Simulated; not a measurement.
# Th2S2O2, r2SCAN: a self-consistent calculation at fixed positions

Program: an electronic-structure code (development build), plane waves with its own PAW datasets. The cell is strained, with displaced atoms. It was generated, and needn't be a real material.

## Input

Lengths are in Å, energies in eV and positions fractional. Keys for the starting density, mixing and convergence are left out.

```yaml
crystal:
  lattice:
    - [3.997799, 0.001242, 0.037793]
    - [0.001242, 4.025681, 0.023937]
    - [0.064421, 0.040803, 6.904547]
  atoms:
    - { symbol: Th, position: [0.285348, 0.225022, 0.196574] }
    - { symbol: Th, position: [0.776343, 0.749679, 0.82587] }
    - { symbol: S, position: [0.295018, 0.27708, 0.63712] }
    - { symbol: S, position: [0.764515, 0.713719, 0.367139] }
    - { symbol: O, position: [0.763152, 0.262812, 0.002709] }
    - { symbol: O, position: [0.259329, 0.741546, 0.019418] }
kpoints:
  mp_grid: { grid: [5, 5, 3], shift: [0.5, 0.5, 0.0] }
magnetization:
  spin_polarized: false
scf:
  occupations: { method: gaussian, width: 0.0484 }
  lower_state_search: "off"
hamiltonian:
  pseudopotentials: { kind: paw }
  xc: r2scan
basis:
  ecutwfc: 500
```

## Result

- Free energy: -29452.3643 eV per cell, -4908.7274 eV per atom (its zero depends on the PAW datasets)
- Energy extrapolated to zero smearing: -29452.3643 eV per cell
- Valence electrons: 48
- k-points at the start of the run: 38
- Spin: not polarised

Electrons near each atom are the smooth valence density's integral over a sphere (radii in Å: Th 1.40, S 1.32, O 0.95). The spheres may overlap, only waves up to 11 Å⁻¹ are summed, and the values aren't ionic charges.

| Atom | Electrons |
|---|---|
| Th 1 | 8.50 |
| Th 2 | 8.48 |
| S 3 | 5.37 |
| S 4 | 5.39 |
| O 5 | 5.81 |
| O 6 | 5.81 |

Long-wave Fourier components of the smooth valence density, as its integral over the cell times exp(-iG·r), in electrons:

| h k l | d, Å | Re | Im |
|---|---|---|---|
| 0 0 1 | 6.903 | 11.8 | -1.23 |
| 0 1 0 | 4.026 | -1.32 | 0.04 |
| 1 0 0 | 3.997 | -0.95 | 0.19 |
| 0 1 1 | 3.495 | -3.06 | 0.02 |
| 1 0 1 | 3.488 | -3.92 | 1.37 |
| 0 1 -1 | 3.460 | 3.91 | 1.15 |
| 0 0 2 | 3.452 | 2.10 | -0.39 |
| 1 0 -1 | 3.431 | 4.85 | -0.30 |
| 1 1 0 | 2.837 | -2.61 | 0.77 |
| 1 -1 0 | 2.836 | 2.45 | -2.36 |
| 1 1 1 | 2.644 | 7.41 | -1.08 |
| 1 0 2 | 2.637 | -8.53 | 2.36 |
| 0 1 2 | 2.636 | -8.03 | 0.22 |
| 1 -1 1 | 2.628 | -9.49 | 1.10 |

This state isn't known to be the ground state.
